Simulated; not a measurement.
# O6CoReSr2, PBE +U: a self-consistent calculation at fixed positions

Program: an electronic-structure code (development build), plane waves with its own PAW datasets. The cell is strained, with displaced atoms. It was generated, and needn't be a real material.

## Input

Lengths are in Å, energies in eV and positions fractional. Keys for the starting density, mixing and convergence are left out.

```yaml
crystal:
  lattice:
    - [-0.04103, 5.550374, -0.005306]
    - [5.492781, -0.04103, 0.059578]
    - [2.683297, 2.758464, -3.915172]
  atoms:
    - { symbol: O, position: [0.249833, 0.280022, 0.994295] }
    - { symbol: O, position: [0.29335, 0.767924, 0.988142] }
    - { symbol: O, position: [0.79182, 0.733354, 0.977653] }
    - { symbol: O, position: [0.642751, 0.205359, 0.058803] }
    - { symbol: Co, position: [0.968767, 0.99654, 0.002549], spin: 3.0 }
    - { symbol: Re, position: [0.523522, 0.505595, 0.977896], spin: 2.0 }
    - { symbol: Sr, position: [0.748997, 0.256131, 0.461828] }
    - { symbol: Sr, position: [0.205768, 0.732381, 0.536563] }
    - { symbol: O, position: [0.256277, 0.284029, 0.462452] }
    - { symbol: O, position: [0.724865, 0.731363, 0.523797] }
kpoints:
  mp_grid: { grid: [4, 4, 5], shift: [0.0, 0.5, 0.5] }
magnetization:
  spin_polarized: true
scf:
  occupations: { method: fermi_dirac }
hamiltonian:
  pseudopotentials: { kind: paw }
  xc: pbe
  hubbard:
    sites: [{ species: Co, l: d, u_eff: 1.44 }]
    projectors: all-electron-ortho-atomic
basis:
  ecutwfc: 420
```

## Result

- Free energy: -26490.8530 eV per cell, -2649.0853 eV per atom (its zero depends on the PAW datasets)
- Energy extrapolated to zero smearing: -26490.8198 eV per cell
- Valence electrons: 88
- k-points at the start of the run: 40
- Spin: collinear
- Total spin moment of the cell: about 2.1 μB

Electrons near each atom are the smooth valence density's integral over a sphere (radii in Å: O 0.95, Co 1.39, Re 1.40, Sr 1.40). The spheres may overlap, only waves up to 11 Å⁻¹ are summed, and the values aren't ionic charges. The spin moments are the program's own, from other spheres that don't overlap.

| Atom | Electrons | Spin moment, μB |
|---|---|---|
| O 1 | 5.77 | 0.02 |
| O 2 | 5.72 | 0.02 |
| O 3 | 5.82 | 0.05 |
| O 4 | 5.90 | 0.01 |
| Co 5 | 16.87 | 2.05 |
| Re 6 | 15.48 | -0.11 |
| Sr 7 | 8.06 | 0.00 |
| Sr 8 | 8.12 | 0.00 |
| O 9 | 5.75 | 0.02 |
| O 10 | 5.83 | 0.02 |

Eigenvalues of the Hubbard occupation matrices (spin up; spin down):

- Co 5 3d: 0.96 0.97 0.98 0.98 0.98; 0.11 0.15 0.63 0.85 0.92

Long-wave Fourier components of the smooth valence density, as its integral over the cell times exp(-iG·r), in electrons:

| h k l | d, Å | Re | Im |
|---|---|---|---|
| 0 1 0 | 4.552 | 1.35 | 1.00 |
| 1 0 1 | 4.542 | 1.91 | 2.60 |
| 1 0 0 | 4.535 | 0.86 | 3.28 |
| 0 1 1 | 4.461 | -1.07 | -1.10 |
| 0 0 1 | 3.942 | 22.2 | 0.11 |
| 1 -1 0 | 3.933 | 21.9 | -0.90 |
| 1 1 1 | 3.875 | 20.9 | 2.77 |
| 1 -1 1 | 2.808 | 19.3 | 2.06 |
| 1 1 0 | 2.783 | 16.8 | 6.02 |
| 2 0 1 | 2.775 | 20.5 | 6.93 |
| 1 -1 -1 | 2.761 | 19.0 | -2.67 |
| 0 2 1 | 2.746 | 19.5 | 0.82 |
| 1 1 2 | 2.744 | 18.3 | 3.47 |
| 0 1 -1 | 2.390 | 12.0 | 2.11 |

This state isn't known to be the ground state.
